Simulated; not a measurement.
# P4Ga2Mg2, PBE: a self-consistent calculation at fixed positions

Program: an electronic-structure code (development build), plane waves with its own PAW datasets. The cell is a known structure type with other elements put in, at an estimated volume. It was generated, and needn't be a real material.

## Input

Lengths are in Å, energies in eV and positions fractional. Keys for the starting density, mixing and convergence are left out.

```yaml
crystal:
  lattice:
    - [0.0, 5.850863, 0.0]
    - [5.850863, 0.0, 0.0]
    - [2.925431, 2.925431, -5.156203]
  atoms:
    - { symbol: P, position: [0.6679, 0.125, 0.25] }
    - { symbol: P, position: [0.875, 0.9179, 0.75] }
    - { symbol: P, position: [0.0821, 0.625, 0.25] }
    - { symbol: P, position: [0.375, 0.3321, 0.75] }
    - { symbol: Ga, position: [0.0, 0.0, 0.0] }
    - { symbol: Ga, position: [0.75, 0.25, 0.5] }
    - { symbol: Mg, position: [0.25, 0.75, 0.5] }
    - { symbol: Mg, position: [0.5, 0.5, 0.0] }
kpoints:
  mp_grid: { grid: [4, 4, 4], shift: [0.0, 0.0, 0.5] }
magnetization:
  spin_polarized: false
scf:
  occupations: { method: gaussian, width: 0.1358 }
  lower_state_search: "off"
hamiltonian:
  pseudopotentials: { kind: paw }
  xc: pbe
basis:
  ecutwfc: 420
```

## Result

- Free energy: -14437.9708 eV per cell, -1804.7464 eV per atom (its zero depends on the PAW datasets)
- Energy extrapolated to zero smearing: -14437.9351 eV per cell
- Valence electrons: 66
- k-points at the start of the run: 11
- Spin: not polarised

Electrons near each atom are the smooth valence density's integral over a sphere (radii in Å: P 1.39, Ga 1.40, Mg 1.40). The spheres may overlap, only waves up to 11 Å⁻¹ are summed, and the values aren't ionic charges.

| Atom | Electrons |
|---|---|
| P 1 | 4.57 |
| P 2 | 4.57 |
| P 3 | 4.57 |
| P 4 | 4.57 |
| Ga 5 | 12.46 |
| Ga 6 | 12.46 |
| Mg 7 | 8.94 |
| Mg 8 | 8.94 |

Long-wave Fourier components of the smooth valence density, as its integral over the cell times exp(-iG·r), in electrons:

| h k l | d, Å | Re | Im |
|---|---|---|---|
| 0 1 1 | 5.089 | 3.99 | 3.99 |
| 1 0 1 | 5.089 | 3.99 | -3.99 |
| 0 1 0 | 5.089 | 3.99 | -3.99 |
| 1 0 0 | 5.089 | 3.99 | 3.99 |
| 1 1 2 | 3.227 | 33.4 | -8.16 |
| 1 1 0 | 3.227 | 33.4 | 8.16 |
| 1 -1 1 | 3.227 | 33.4 | 8.16 |
| 1 -1 -1 | 3.227 | 33.4 | -8.16 |
| 0 1 2 | 2.964 | 1.24 | -1.24 |
| 0 1 -1 | 2.964 | 1.24 | 1.24 |
| 1 0 2 | 2.964 | 1.24 | 1.24 |
| 1 0 -1 | 2.964 | 1.24 | -1.24 |
| 0 2 1 | 2.925 | 25.5 | 0.00 |
| 2 0 1 | 2.925 | 25.5 | 0.00 |

This state isn't known to be the ground state.
